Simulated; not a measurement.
# FSn6Nb6, a composed functional +U: a self-consistent calculation at fixed positions

Program: an electronic-structure code (development build), plane waves with its own PAW datasets. The cell is a known structure type with other elements put in, at an estimated volume. It was generated, and needn't be a real material.

## Input

Lengths are in Å, energies in eV and positions fractional. Keys for the starting density, mixing and convergence are left out.

```yaml
crystal:
  lattice:
    - [5.631591, 0.0, 0.0]
    - [-2.815796, 4.877105, 0.0]
    - [0.0, 0.0, 9.317964]
  atoms:
    - { symbol: F, position: [0.0, 0.0, 0.0] }
    - { symbol: Sn, position: [0.3333, 0.6667, 0.5] }
    - { symbol: Sn, position: [0.6666, 0.3333, 0.5] }
    - { symbol: Sn, position: [0.3333, 0.6667, 0.0] }
    - { symbol: Sn, position: [0.6666, 0.3333, 0.0] }
    - { symbol: Sn, position: [0.0, 0.0, 0.33003] }
    - { symbol: Sn, position: [0.0, 0.0, 0.66997] }
    - { symbol: Nb, position: [0.0, 0.5, 0.24932] }
    - { symbol: Nb, position: [0.5, 0.0, 0.24932] }
    - { symbol: Nb, position: [0.5, 0.5, 0.24932] }
    - { symbol: Nb, position: [0.5, 0.0, 0.75068] }
    - { symbol: Nb, position: [0.0, 0.5, 0.75068] }
    - { symbol: Nb, position: [0.5, 0.5, 0.75068] }
kpoints:
  mp_grid: { grid: [4, 4, 2], shift: [0.0, 0.0, 0.5] }
magnetization:
  spin_polarized: false
scf:
  occupations: { method: gaussian, width: 0.0597 }
  lower_state_search: "off"
hamiltonian:
  pseudopotentials: { kind: paw }
  xc:
    exchange: { pbe: { weight: 1.0, kappa: 0.841, mu: 0.1204 } }
    correlation: lda
  hubbard:
    projectors: all-electron-ortho-atomic
    sites: [{ species: Nb, l: d, u_eff: 1.67 }]
basis:
  ecutwfc: 420
```

## Result

- Free energy: -63948.3605 eV per cell, -4919.1047 eV per atom (its zero depends on the PAW datasets)
- Energy extrapolated to zero smearing: -63948.3446 eV per cell
- Valence electrons: 169
- k-points at the start of the run: 7
- Spin: not polarised

Electrons near each atom are the smooth valence density's integral over a sphere (radii in Å: F 0.96, Sn 1.40, Nb 1.40). The spheres may overlap, only waves up to 11 Å⁻¹ are summed, and the values aren't ionic charges.

| Atom | Electrons |
|---|---|
| F 1 | 6.61 |
| Sn 2 | 12.56 |
| Sn 3 | 12.56 |
| Sn 4 | 12.56 |
| Sn 5 | 12.56 |
| Sn 6 | 12.46 |
| Sn 7 | 12.46 |
| Nb 8 | 11.57 |
| Nb 9 | 11.57 |
| Nb 10 | 11.57 |
| Nb 11 | 11.57 |
| Nb 12 | 11.57 |
| Nb 13 | 11.57 |

Eigenvalues of the Hubbard occupation matrices (for one spin):

- Nb 8 4d: 0.31 0.38 0.39 0.56 0.59
- Nb 9 4d: 0.31 0.38 0.39 0.56 0.59
- Nb 10 4d: 0.31 0.38 0.39 0.56 0.59
- Nb 11 4d: 0.31 0.38 0.39 0.56 0.59
- Nb 12 4d: 0.31 0.38 0.39 0.56 0.59
- Nb 13 4d: 0.31 0.38 0.39 0.56 0.59

Long-wave Fourier components of the smooth valence density, as its integral over the cell times exp(-iG·r), in electrons:

| h k l | d, Å | Re | Im |
|---|---|---|---|
| 0 0 1 | 9.318 | -5.38 | 0.00 |
| 0 1 0 | 4.877 | -13.4 | 0.00 |
| 1 0 0 | 4.877 | -13.4 | -0.01 |
| 1 -1 0 | 4.877 | -13.4 | -0.01 |
| 0 0 2 | 4.659 | -20.1 | 0.00 |
| 0 1 1 | 4.321 | -3.76 | 0.00 |
| 0 1 -1 | 4.321 | -3.76 | 0.00 |
| 1 0 1 | 4.321 | -3.76 | 0.00 |
| 1 0 -1 | 4.321 | -3.76 | 0.00 |
| 1 -1 1 | 4.321 | -3.76 | 0.00 |
| 1 -1 -1 | 4.321 | -3.76 | 0.00 |
| 0 1 2 | 3.369 | -6.15 | 0.00 |
| 0 1 -2 | 3.369 | -6.15 | 0.00 |
| 1 0 2 | 3.369 | -6.16 | -0.01 |

This state isn't known to be the ground state.
